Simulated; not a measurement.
# La2Ni2O6, r2SCAN +U: a self-consistent calculation at fixed positions

Program: an electronic-structure code (development build), plane waves with its own PAW datasets. The cell matches entry 1000308 of the Crystallography Open Database, at 0.993 times its volume per atom.

## Input

Lengths are in Å, energies in eV and positions fractional. Keys for the starting density, mixing and convergence are left out.

```yaml
crystal:
  lattice:
    - [2.72026162, 1.57054393, 4.35673828]
    - [-2.72026162, 1.57054393, 4.35673828]
    - [0.0, -3.14108786, 4.35673828]
  atoms:
    - { symbol: La, position: [0.25, 0.25, 0.25] }
    - { symbol: La, position: [0.75, 0.75, 0.75] }
    - { symbol: Ni, position: [0.0, 0.0, 0.0] }
    - { symbol: Ni, position: [0.5, 0.5, 0.5] }
    - { symbol: O, position: [0.7968, 0.7032, 0.25] }
    - { symbol: O, position: [0.25, 0.7968, 0.7032] }
    - { symbol: O, position: [0.7032, 0.25, 0.7968] }
    - { symbol: O, position: [0.2032, 0.2968, 0.75] }
    - { symbol: O, position: [0.75, 0.2032, 0.2968] }
    - { symbol: O, position: [0.2968, 0.75, 0.2032] }
  symmetry: { detect: false, time_reversal: true }
kpoints:
  mp_grid: { grid: [4, 4, 4], shift: [0.0, 0.0, 0.0] }
magnetization:
  spin_polarized: true
scf:
  occupations: { method: fermi_dirac }
  lower_state_search: "off"
hamiltonian:
  pseudopotentials: { kind: paw }
  xc: r2scan
  hubbard:
    projectors: all-electron-ortho-atomic
    sites: [{ species: Ni, l: d, u: 7.46, j: 0.43 }]
total_charge: -2
basis:
  ecutwfc: 500
```

## Result

- Free energy: -27609.9183 eV per cell, -2760.9918 eV per atom (its zero depends on the PAW datasets)
- Energy extrapolated to zero smearing: -27609.9183 eV per cell
- Valence electrons: 96
- k-points at the start of the run: 36
- Spin: collinear
- Total spin moment of the cell: about 0.0 μB

Electrons near each atom are the smooth valence density's integral over a sphere (radii in Å: La 1.40, Ni 1.38, O 0.95). The spheres may overlap, only waves up to 11 Å⁻¹ are summed, and the values aren't ionic charges. The spin moments are the program's own, from other spheres that don't overlap.

| Atom | Electrons | Spin moment, μB |
|---|---|---|
| La 1 | 8.30 | 0.00 |
| La 2 | 8.30 | 0.00 |
| Ni 3 | 18.86 | -1.66 |
| Ni 4 | 18.86 | 1.66 |
| O 5 | 5.85 | 0.00 |
| O 6 | 5.85 | 0.00 |
| O 7 | 5.85 | 0.00 |
| O 8 | 5.85 | 0.00 |
| O 9 | 5.85 | 0.00 |
| O 10 | 5.85 | 0.00 |

Long-wave Fourier components of the smooth valence density, as its integral over the cell times exp(-iG·r), in electrons:

| h k l | d, Å | Re | Im |
|---|---|---|---|
| 1 1 0 | 3.822 | 27.8 | 0.00 |
| 1 0 1 | 3.822 | 27.8 | 0.00 |
| 0 1 1 | 3.822 | 27.8 | 0.00 |
| 0 1 -1 | 2.720 | 23.2 | 0.00 |
| 1 0 -1 | 2.720 | 23.2 | 0.00 |
| 1 -1 0 | 2.720 | 23.2 | 0.00 |
| 1 1 2 | 2.685 | 24.4 | 0.00 |
| 2 1 1 | 2.685 | 24.4 | 0.00 |
| 1 2 1 | 2.685 | 24.4 | 0.00 |
| 0 1 2 | 2.307 | 8.42 | 0.00 |
| 1 0 2 | 2.307 | -8.42 | 0.00 |
| 2 1 0 | 2.307 | -8.42 | 0.00 |
| 1 2 0 | 2.307 | 8.42 | 0.00 |
| 2 0 1 | 2.307 | 8.42 | 0.00 |

This state isn't known to be the ground state.
